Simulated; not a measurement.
# Sr2S2Ag2F2, r2SCAN: a self-consistent calculation at fixed positions

Program: an electronic-structure code (development build), plane waves with its own PAW datasets. The cell is a known structure type with other elements put in, then strained and with its atoms displaced. It was generated, and needn't be a real material.

## Input

Lengths are in Å, energies in eV and positions fractional. Keys for the starting density, mixing and convergence are left out.

```yaml
crystal:
  lattice:
    - [4.209157, 0.008799, 0.057994]
    - [0.008799, 4.188646, 0.006291]
    - [0.126938, 0.01377, 9.130586]
  atoms:
    - { symbol: Sr, position: [0.250342, 0.253135, 0.167567] }
    - { symbol: Sr, position: [0.742642, 0.746872, 0.826892] }
    - { symbol: S, position: [0.24938, 0.254037, 0.660908] }
    - { symbol: S, position: [0.748332, 0.757552, 0.338856] }
    - { symbol: Ag, position: [0.233918, 0.752115, 0.004269] }
    - { symbol: Ag, position: [0.751608, 0.251662, 0.000376] }
    - { symbol: F, position: [0.248844, 0.74891, 0.502412] }
    - { symbol: F, position: [0.746261, 0.254615, 0.502778] }
kpoints:
  mp_grid: { grid: [4, 4, 2], shift: [0.0, 0.5, 0.5] }
magnetization:
  spin_polarized: false
scf:
  occupations: { method: fermi_dirac }
  lower_state_search: "off"
hamiltonian:
  pseudopotentials: { kind: paw }
  xc: r2scan
total_charge: 1
basis:
  ecutwfc: 500
```

## Result

- Free energy: -25749.4158 eV per cell, -3218.6770 eV per atom (its zero depends on the PAW datasets)
- Energy extrapolated to zero smearing: -25749.2359 eV per cell
- Valence electrons: 83
- k-points at the start of the run: 16
- Spin: not polarised

Electrons near each atom are the smooth valence density's integral over a sphere (radii in Å: Sr 1.40, S 1.32, Ag 1.40, F 0.96). The spheres may overlap, only waves up to 11 Å⁻¹ are summed, and the values aren't ionic charges.

| Atom | Electrons |
|---|---|
| Sr 1 | 8.26 |
| Sr 2 | 8.20 |
| S 3 | 4.73 |
| S 4 | 4.73 |
| Ag 5 | 18.29 |
| Ag 6 | 18.29 |
| F 7 | 6.49 |
| F 8 | 6.49 |

Long-wave Fourier components of the smooth valence density, as its integral over the cell times exp(-iG·r), in electrons:

| h k l | d, Å | Re | Im |
|---|---|---|---|
| 0 0 1 | 9.128 | 25.0 | -0.17 |
| 0 0 2 | 4.564 | 33.2 | -1.57 |
| 1 0 0 | 4.208 | 1.27 | 0.07 |
| 0 1 0 | 4.189 | -0.34 | 0.01 |
| 1 0 1 | 3.862 | -3.06 | -0.33 |
| 0 1 1 | 3.811 | -3.77 | -0.42 |
| 0 1 -1 | 3.803 | 3.97 | 0.05 |
| 1 0 -1 | 3.782 | 6.16 | 0.13 |
| 1 0 2 | 3.137 | -12.0 | -0.49 |
| 0 1 2 | 3.091 | -12.1 | -0.15 |
| 0 1 -2 | 3.082 | 11.9 | -0.46 |
| 1 0 -2 | 3.052 | 14.5 | 0.07 |
| 0 0 3 | 3.043 | 10.2 | -1.06 |
| 1 1 0 | 2.975 | 21.9 | 0.83 |

This state isn't known to be the ground state.
